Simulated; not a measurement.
# Sr2F2Bi2S4, a composed functional: a self-consistent calculation at fixed positions

Program: an electronic-structure code (development build), plane waves with its own PAW datasets. The cell is strained, with displaced atoms. It was generated, and needn't be a real material.

## Input

Lengths are in Å, energies in eV and positions fractional. Keys for the starting density, mixing and convergence are left out.

```yaml
crystal:
  lattice:
    - [4.014361, 0.035035, -0.049934]
    - [0.035035, 4.058384, 0.025815]
    - [-0.169108, 0.087427, 13.33401]
  atoms:
    - { symbol: Sr, position: [0.274018, 0.240902, 0.101534] }
    - { symbol: Sr, position: [0.749851, 0.767256, 0.895725] }
    - { symbol: F, position: [0.760126, 0.248009, 0.003116] }
    - { symbol: F, position: [0.246521, 0.756237, 0.007902] }
    - { symbol: Bi, position: [0.246948, 0.246223, 0.62636] }
    - { symbol: Bi, position: [0.722666, 0.751189, 0.36555] }
    - { symbol: S, position: [0.237625, 0.244914, 0.378935] }
    - { symbol: S, position: [0.731194, 0.76194, 0.617594] }
    - { symbol: S, position: [0.260869, 0.259571, 0.811859] }
    - { symbol: S, position: [0.75233, 0.759238, 0.194966] }
kpoints:
  mp_grid: { grid: [5, 5, 2], shift: [0.5, 0.0, 0.0] }
magnetization:
  spin_polarized: false
scf:
  occupations: { method: fermi_dirac, width: 0.0106 }
  lower_state_search: "off"
hamiltonian:
  pseudopotentials: { kind: paw }
  xc: { exchange: { slater: 0.58, rpbe: 0.42 }, correlation: pbe }
basis:
  ecutwfc: 420
```

## Result

- Free energy: -36362.5162 eV per cell, -3636.2516 eV per atom (its zero depends on the PAW datasets)
- Energy extrapolated to zero smearing: -36362.5162 eV per cell
- Valence electrons: 88
- k-points at the start of the run: 26
- Spin: not polarised

Electrons near each atom are the smooth valence density's integral over a sphere (radii in Å: Sr 1.40, F 0.96, Bi 1.40, S 1.32). The spheres may overlap, only waves up to 11 Å⁻¹ are summed, and the values aren't ionic charges.

| Atom | Electrons |
|---|---|
| Sr 1 | 8.12 |
| Sr 2 | 8.06 |
| F 3 | 6.71 |
| F 4 | 6.71 |
| Bi 5 | 12.68 |
| Bi 6 | 12.82 |
| S 7 | 5.21 |
| S 8 | 5.21 |
| S 9 | 5.34 |
| S 10 | 5.46 |

Long-wave Fourier components of the smooth valence density, as the integral over the cell of the density times exp(-iG·r), in electrons:

| h k l | d, Å | Re | Im |
|---|---|---|---|
| 0 0 1 | 13.330 | 5.09 | -1.03 |
| 0 0 2 | 6.665 | 9.20 | -0.56 |
| 0 0 3 | 4.443 | 21.9 | 0.42 |
| 0 1 0 | 4.058 | 2.08 | -0.04 |
| 1 0 0 | 4.013 | -2.31 | -0.09 |
| 0 1 1 | 3.896 | 9.86 | 0.02 |
| 1 0 -1 | 3.870 | -7.95 | -0.90 |
| 0 1 -1 | 3.868 | -8.62 | 0.06 |
| 1 0 1 | 3.816 | 9.48 | 1.34 |
| 0 1 2 | 3.486 | -16.6 | -1.48 |
| 1 0 -2 | 3.477 | 18.2 | -0.61 |
| 0 1 -2 | 3.446 | 17.5 | -0.86 |
| 1 0 2 | 3.400 | -16.9 | -1.56 |
| 0 0 4 | 3.333 | -19.7 | -3.94 |

This state isn't known to be the ground state.
